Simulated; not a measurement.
# Sc2Nb6, a composed functional: a self-consistent calculation at fixed positions

Program: an electronic-structure code (development build), plane waves with its own PAW datasets. The cell is a known structure type with other elements put in, at an estimated volume. It was generated, and needn't be a real material.

## Input

Lengths are in Å, energies in eV and positions fractional. Keys for the starting density, mixing and convergence are left out.

```yaml
crystal:
  lattice:
    - [5.216089, 0.0, 0.0]
    - [0.0, 5.216089, 0.0]
    - [0.0, 0.0, 5.216089]
  atoms:
    - { symbol: Sc, position: [0.0, 0.0, 0.0] }
    - { symbol: Sc, position: [0.5, 0.5, 0.5] }
    - { symbol: Nb, position: [0.25, 0.0, 0.5] }
    - { symbol: Nb, position: [0.5, 0.75, 0.0] }
    - { symbol: Nb, position: [0.75, 0.0, 0.5] }
    - { symbol: Nb, position: [0.5, 0.25, 0.0] }
    - { symbol: Nb, position: [0.0, 0.5, 0.75] }
    - { symbol: Nb, position: [0.0, 0.5, 0.25] }
kpoints:
  mp_grid: { grid: [2, 2, 2], shift: [0, 0, 0] }
magnetization:
  spin_polarized: false
scf:
  occupations: { method: fermi_dirac }
hamiltonian:
  pseudopotentials: { kind: paw }
  xc:
    exchange: hjs_pbesol
    correlation: pbesol
    exx: { coeff: 0.311, omega: 0.162 }
basis:
  ecutwfc: 420
```

## Result

The hybrid ran on the mesh above. Its free energy and density were then corrected to a 4×4×4 mesh, by adding the change that a PBEsol run showed between the two meshes.

- Free energy: -31343.8394 eV per cell, -3917.9799 eV per atom (its zero depends on the PAW datasets)
- Valence electrons: 100
- k-points at the start of the run: 4
- Spin: not polarised

Electrons near each atom are the smooth valence density's integral over a sphere (radii in Å: Sc 1.40, Nb 1.40). The spheres may overlap, only waves up to 11 Å⁻¹ are summed, and the values aren't ionic charges.

| Atom | Electrons |
|---|---|
| Sc 1 | 9.94 |
| Sc 2 | 9.94 |
| Nb 3 | 11.52 |
| Nb 4 | 11.52 |
| Nb 5 | 11.52 |
| Nb 6 | 11.52 |
| Nb 7 | 11.52 |
| Nb 8 | 11.52 |

Long-wave Fourier components of the smooth valence density, as its integral over the cell times exp(-iG·r), in electrons:

| h k l | d, Å | Re | Im |
|---|---|---|---|
| 0 1 1 | 3.688 | -1.79 | 0.00 |
| 0 1 -1 | 3.688 | -1.79 | 0.00 |
| 1 0 1 | 3.688 | -1.79 | 0.00 |
| 1 0 -1 | 3.688 | -1.79 | 0.00 |
| 1 1 0 | 3.688 | -1.79 | 0.00 |
| 1 -1 0 | 3.688 | -1.79 | 0.00 |
| 0 0 2 | 2.608 | 22.5 | 0.00 |
| 0 2 0 | 2.608 | 22.5 | 0.00 |
| 2 0 0 | 2.608 | 22.5 | 0.00 |
| 0 1 2 | 2.333 | 19.1 | 0.00 |
| 0 1 -2 | 2.333 | 19.1 | 0.00 |
| 0 2 1 | 2.333 | -19.1 | 0.00 |
| 0 2 -1 | 2.333 | -19.1 | 0.00 |
| 1 0 2 | 2.333 | -19.1 | 0.00 |

This state isn't known to be the ground state.
